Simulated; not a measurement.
# B3OPTb2, PBE: a self-consistent calculation at fixed positions

Program: an electronic-structure code (development build), plane waves with its own PAW datasets. The cell is a crystal's, with a point defect. It was generated, and needn't be a real material.

## Input

Lengths are in Å, energies in eV and positions fractional. Keys for the starting density, mixing and convergence are left out.

```yaml
crystal:
  lattice:
    - [3.564584, -0.00746, 0.002043]
    - [1.797371, -7.186, 0.018898]
    - [-0.002179, 0.009431, -3.803301]
  atoms:
    - { symbol: B, position: [0.006395, 0.010716, 0.955857] }
    - { symbol: O, position: [0.103143, 0.79735, 0.989682] }
    - { symbol: P, position: [0.905016, 0.224971, 0.03014] }
    - { symbol: B, position: [0.20205, 0.568978, 0.974384] }
    - { symbol: B, position: [0.787781, 0.433075, 0.017625] }
    - { symbol: Tb, position: [0.362252, 0.283889, 0.484325] }
    - { symbol: Tb, position: [0.620894, 0.730232, 0.467679] }
kpoints:
  mp_grid: { grid: [5, 3, 5], shift: [0.5, 0.0, 0.0] }
magnetization:
  spin_polarized: false
scf:
  occupations: { method: fermi_dirac }
  lower_state_search: "off"
hamiltonian:
  pseudopotentials: { kind: paw }
  xc: pbe
basis:
  ecutwfc: 420
```

## Result

- Free energy: -21666.2170 eV per cell, -3095.1739 eV per atom (its zero depends on the PAW datasets)
- Energy extrapolated to zero smearing: -21665.4641 eV per cell
- Valence electrons: 58
- k-points at the start of the run: 38
- Spin: not polarised

Electrons near each atom are the smooth valence density's integral over a sphere (radii in Å: B 1.15, O 0.95, P 1.39, Tb 1.40). The spheres may overlap, only waves up to 11 Å⁻¹ are summed, and the values aren't ionic charges.

| Atom | Electrons |
|---|---|
| B 1 | 3.46 |
| O 2 | 5.76 |
| P 3 | 6.28 |
| B 4 | 2.82 |
| B 5 | 3.49 |
| Tb 6 | 17.19 |
| Tb 7 | 16.89 |

Long-wave Fourier components of the smooth valence density, as its integral over the cell times exp(-iG·r), in electrons:

| h k l | d, Å | Re | Im |
|---|---|---|---|
| 0 1 0 | 7.182 | -5.67 | 1.22 |
| 0 0 1 | 3.803 | -14.1 | -3.72 |
| 0 2 0 | 3.591 | -26.9 | 3.75 |
| 1 1 0 | 3.463 | -7.87 | 0.61 |
| 1 0 0 | 3.456 | -9.43 | -2.40 |
| 0 1 -1 | 3.368 | 4.12 | 1.00 |
| 0 1 1 | 3.354 | 5.00 | 3.03 |
| 1 2 0 | 2.865 | 17.4 | 1.70 |
| 1 -1 0 | 2.853 | 16.0 | -0.64 |
| 0 2 -1 | 2.618 | 17.2 | -3.39 |
| 0 2 1 | 2.605 | 17.1 | 3.35 |
| 1 1 -1 | 2.563 | 18.8 | -1.03 |
| 1 0 1 | 2.558 | 20.6 | 1.76 |
| 1 0 -1 | 2.558 | 18.2 | -3.10 |

This state isn't known to be the ground state.
